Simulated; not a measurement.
# Cu4Se8Sn2Fe2, PBE +U: a self-consistent calculation at fixed positions

Program: an electronic-structure code (development build), plane waves with its own PAW datasets. The cell is a known structure type with other elements put in, then strained and with its atoms displaced. It was generated, and needn't be a real material.

## Input

Lengths are in Å, energies in eV and positions fractional. Keys for the starting density, mixing and convergence are left out.

```yaml
crystal:
  lattice:
    - [5.789009, -0.080461, -5.858427]
    - [0.024164, 5.816617, 0.104625]
    - [5.549627, 0.128789, 5.619045]
  atoms:
    - { symbol: Cu, position: [0.220629, 0.505152, 0.755974], spin: 1.0 }
    - { symbol: Cu, position: [0.751216, 0.532449, 0.256347], spin: -1.0 }
    - { symbol: Cu, position: [0.006856, 0.988181, 0.502652], spin: 1.0 }
    - { symbol: Cu, position: [0.491401, 0.985874, 0.989051], spin: -1.0 }
    - { symbol: Se, position: [0.527107, 0.275672, 0.767382] }
    - { symbol: Se, position: [0.997617, 0.270779, 0.247367] }
    - { symbol: Se, position: [0.236548, 0.77857, 0.007072] }
    - { symbol: Se, position: [0.758462, 0.74231, 0.488781] }
    - { symbol: Se, position: [0.258434, 0.748158, 0.493209] }
    - { symbol: Se, position: [0.713133, 0.72551, 0.002952] }
    - { symbol: Se, position: [0.999024, 0.256419, 0.739759] }
    - { symbol: Se, position: [0.498158, 0.26947, 0.24559] }
    - { symbol: Sn, position: [0.002828, 0.978696, 0.989405] }
    - { symbol: Sn, position: [0.516366, 0.031056, 0.483921] }
    - { symbol: Fe, position: [0.242611, 0.492832, 0.238313], spin: 4.0 }
    - { symbol: Fe, position: [0.74255, 0.497596, 0.73839], spin: -4.0 }
kpoints:
  mp_grid: { grid: [3, 3, 3], shift: [0.0, 0.0, 0.0] }
magnetization:
  spin_polarized: true
scf:
  occupations: { method: cold, width: 0.0223 }
hamiltonian:
  pseudopotentials: { kind: paw }
  xc: pbe
  hubbard:
    sites:
      - { species: Cu, l: d, u: 2.09, j: 0.71 }
      - { species: Fe, l: d, u: 2.29, j: 0.79 }
    projectors: all-electron-ortho-atomic
basis:
  ecutwfc: 420
```

## Result

- Free energy: -91262.6865 eV per cell, -5703.9179 eV per atom (its zero depends on the PAW datasets)
- Energy extrapolated to zero smearing: -91262.6865 eV per cell
- Valence electrons: 264
- k-points at the start of the run: 14
- Spin: collinear

Electrons near each atom are the smooth valence density's integral over a sphere (radii in Å: Cu 1.40, Se 1.40, Sn 1.40, Fe 1.40). The spheres may overlap, only waves up to 11 Å⁻¹ are summed, and the values aren't ionic charges. The spin moments are the program's own, from other spheres that don't overlap.

| Atom | Electrons | Spin moment, μB |
|---|---|---|
| Cu 1 | 18.42 | 0.00 |
| Cu 2 | 18.74 | -0.02 |
| Cu 3 | 18.43 | 0.00 |
| Cu 4 | 18.51 | -0.01 |
| Se 5 | 15.18 | -0.04 |
| Se 6 | 15.07 | 0.03 |
| Se 7 | 15.31 | 0.03 |
| Se 8 | 15.22 | -0.03 |
| Se 9 | 15.05 | 0.03 |
| Se 10 | 15.12 | -0.03 |
| Se 11 | 15.15 | -0.02 |
| Se 12 | 15.23 | 0.02 |
| Sn 13 | 12.38 | 0.00 |
| Sn 14 | 12.33 | 0.00 |
| Fe 15 | 15.30 | 3.15 |
| Fe 16 | 15.53 | -2.98 |

Long-wave Fourier components of the smooth valence density, as its integral over the cell times exp(-iG·r), in electrons:

| h k l | d, Å | Re | Im |
|---|---|---|---|
| 1 0 0 | 8.234 | 1.60 | 1.98 |
| 0 0 1 | 7.894 | 1.28 | -1.63 |
| 0 1 0 | 5.814 | -12.3 | 5.38 |
| 1 0 -1 | 5.732 | -20.2 | -7.92 |
| 1 0 1 | 5.665 | -12.3 | -2.01 |
| 1 -1 0 | 4.793 | -0.63 | -7.10 |
| 0 1 1 | 4.754 | 5.30 | 3.44 |
| 1 1 0 | 4.707 | -1.13 | -4.92 |
| 0 1 -1 | 4.612 | -3.32 | 0.62 |
| 1 -1 -1 | 4.158 | -6.39 | 6.85 |
| 2 0 0 | 4.117 | -4.35 | -18.8 |
| 1 1 1 | 4.077 | -16.9 | 2.82 |
| 1 -1 1 | 4.038 | -18.7 | -5.22 |
| 1 1 -1 | 4.009 | -6.67 | -12.1 |

This state isn't known to be the ground state.
